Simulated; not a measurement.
# F5Bi, LDA: a self-consistent calculation at fixed positions

Program: an electronic-structure code (development build), plane waves with its own PAW datasets. The cell is a known structure type with other elements put in, at an estimated volume, with no exact symmetry. It was generated, and needn't be a real material.

## Input

Lengths are in Å, energies in eV and positions fractional. Keys for the starting density, mixing and convergence are left out.

```yaml
crystal:
  lattice:
    - [0.01041984, -0.01539027, 4.25195249]
    - [3.3281549, -3.24642493, 2.1460594]
    - [3.37992023, 3.3086101, -2.12984411]
  atoms:
    - { symbol: F, position: [0.1154, 0.150183, 0.383179] }
    - { symbol: F, position: [0.281014, 0.617055, 0.176284] }
    - { symbol: F, position: [0.884416, 0.823094, 0.618661] }
    - { symbol: F, position: [0.751407, 0.334368, 0.822108] }
    - { symbol: Bi, position: [0.018484, 0.966783, 0.990446] }
    - { symbol: F, position: [0.484533, 0.016604, 0.014514] }
kpoints:
  mp_grid: { grid: [5, 4, 4], shift: [0.5, 0.0, 0.5] }
magnetization:
  spin_polarized: false
scf:
  occupations: { method: fermi_dirac }
  lower_state_search: "off"
hamiltonian:
  pseudopotentials: { kind: paw }
  xc: lda
basis:
  ecutwfc: 420
```

## Result

- Free energy: -16050.2928 eV per cell, -2675.0488 eV per atom (its zero depends on the PAW datasets)
- Energy extrapolated to zero smearing: -16050.2928 eV per cell
- Valence electrons: 50
- k-points at the start of the run: 40
- Spin: not polarised

Electrons near each atom are the smooth valence density's integral over a sphere (radii in Å: F 0.96, Bi 1.40). The spheres may overlap, only waves up to 11 Å⁻¹ are summed, and the values aren't ionic charges.

| Atom | Electrons |
|---|---|
| F 1 | 6.61 |
| F 2 | 6.73 |
| F 3 | 6.69 |
| F 4 | 6.71 |
| Bi 5 | 13.71 |
| F 6 | 6.71 |

Long-wave Fourier components of the smooth valence density, as the integral over the cell of the density times exp(-iG·r), in electrons:

| h k l | d, Å | Re | Im |
|---|---|---|---|
| 0 0 1 | 4.727 | 13.2 | 0.12 |
| 0 1 0 | 4.639 | 15.3 | 0.80 |
| 1 1 0 | 3.599 | 10.8 | 1.17 |
| 1 0 -1 | 3.583 | 11.8 | -3.74 |
| 1 1 -1 | 3.576 | 11.0 | 0.58 |
| 1 0 0 | 3.553 | 10.8 | -1.50 |
| 0 1 1 | 3.354 | 7.55 | 1.02 |
| 0 1 -1 | 3.269 | 5.19 | -0.25 |
| 1 1 1 | 2.456 | 4.44 | 1.45 |
| 1 0 -2 | 2.454 | 3.66 | -3.74 |
| 1 2 0 | 2.439 | -16.5 | -0.97 |
| 1 1 -2 | 2.435 | -16.9 | -2.27 |
| 1 0 1 | 2.425 | -16.9 | 0.52 |
| 1 -1 -1 | 2.421 | -16.0 | -0.71 |

This state isn't known to be the ground state.
